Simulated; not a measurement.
# Rb3Lu3O6, PBE: a self-consistent calculation at fixed positions

Program: an electronic-structure code (development build), plane waves with its own PAW datasets. The cell is a slab in vacuum. It was generated, and needn't be a real material.

## Input

Lengths are in Å, energies in eV and positions fractional. Keys for the starting density, mixing and convergence are left out.

```yaml
crystal:
  lattice:
    - [6.599933, 0.0, 0.0]
    - [-0.791106, -3.254872, 0.0]
    - [0.0, 0.0, 19.519851]
  atoms:
    - { symbol: Rb, position: [0.945571, 0.446018, 0.123584] }
    - { symbol: Rb, position: [0.869924, 0.940472, 0.285288] }
    - { symbol: Rb, position: [0.784021, 0.420058, 0.435211] }
    - { symbol: Lu, position: [0.452425, 0.669931, 0.051318] }
    - { symbol: Lu, position: [0.353598, 0.180888, 0.222902] }
    - { symbol: Lu, position: [0.323437, 0.675237, 0.369754] }
    - { symbol: O, position: [0.687851, 0.353221, 0.014185] }
    - { symbol: O, position: [0.588182, 0.789646, 0.173011] }
    - { symbol: O, position: [0.533039, 0.244413, 0.326867] }
    - { symbol: O, position: [0.26445, 0.125063, 0.094158] }
    - { symbol: O, position: [0.202806, 0.587387, 0.254183] }
    - { symbol: O, position: [0.144528, 0.071702, 0.400375] }
kpoints:
  mp_grid: { grid: [3, 6, 1], shift: [0.0, 0.0, 0.0] }
magnetization:
  spin_polarized: false
scf:
  occupations: { method: fermi_dirac }
  lower_state_search: "off"
hamiltonian:
  pseudopotentials: { kind: paw }
  xc: pbe
basis:
  ecutwfc: 420
```

## Result

- Free energy: -57414.7508 eV per cell, -4784.5626 eV per atom (its zero depends on the PAW datasets)
- Energy extrapolated to zero smearing: -57414.6768 eV per cell
- Valence electrons: 138
- k-points at the start of the run: 10
- Spin: not polarised

Electrons near each atom are the smooth valence density's integral over a sphere (radii in Å: Rb 1.40, Lu 1.40, O 0.95). The spheres may overlap, only waves up to 11 Å⁻¹ are summed, and the values aren't ionic charges.

| Atom | Electrons |
|---|---|
| Rb 1 | 7.54 |
| Rb 2 | 7.55 |
| Rb 3 | 7.51 |
| Lu 4 | 22.93 |
| Lu 5 | 23.25 |
| Lu 6 | 23.17 |
| O 7 | 5.49 |
| O 8 | 5.56 |
| O 9 | 5.66 |
| O 10 | 5.66 |
| O 11 | 5.81 |
| O 12 | 5.69 |

Long-wave Fourier components of the smooth valence density, as the integral over the cell of the density times exp(-iG·r), in electrons:

| h k l | d, Å | Re | Im |
|---|---|---|---|
| 0 0 1 | 19.520 | 13.1 | -92.3 |
| 0 0 2 | 9.760 | -9.39 | 2.16 |
| 0 0 3 | 6.507 | 22.8 | -25.3 |
| 1 0 0 | 6.413 | -39.8 | -35.8 |
| 1 0 1 | 6.093 | -50.2 | 27.5 |
| 1 0 -1 | 6.093 | 13.2 | -19.1 |
| 1 0 2 | 5.360 | 3.39 | 24.8 |
| 1 0 -2 | 5.360 | -10.2 | 9.59 |
| 0 0 4 | 4.880 | -3.29 | -11.6 |
| 1 0 3 | 4.567 | -17.8 | -0.61 |
| 1 0 -3 | 4.567 | -13.0 | -14.9 |
| 0 0 5 | 3.904 | 22.7 | -20.7 |
| 1 0 4 | 3.884 | -9.75 | 22.5 |
| 1 0 -4 | 3.884 | -5.75 | -3.79 |

This state isn't known to be the ground state.
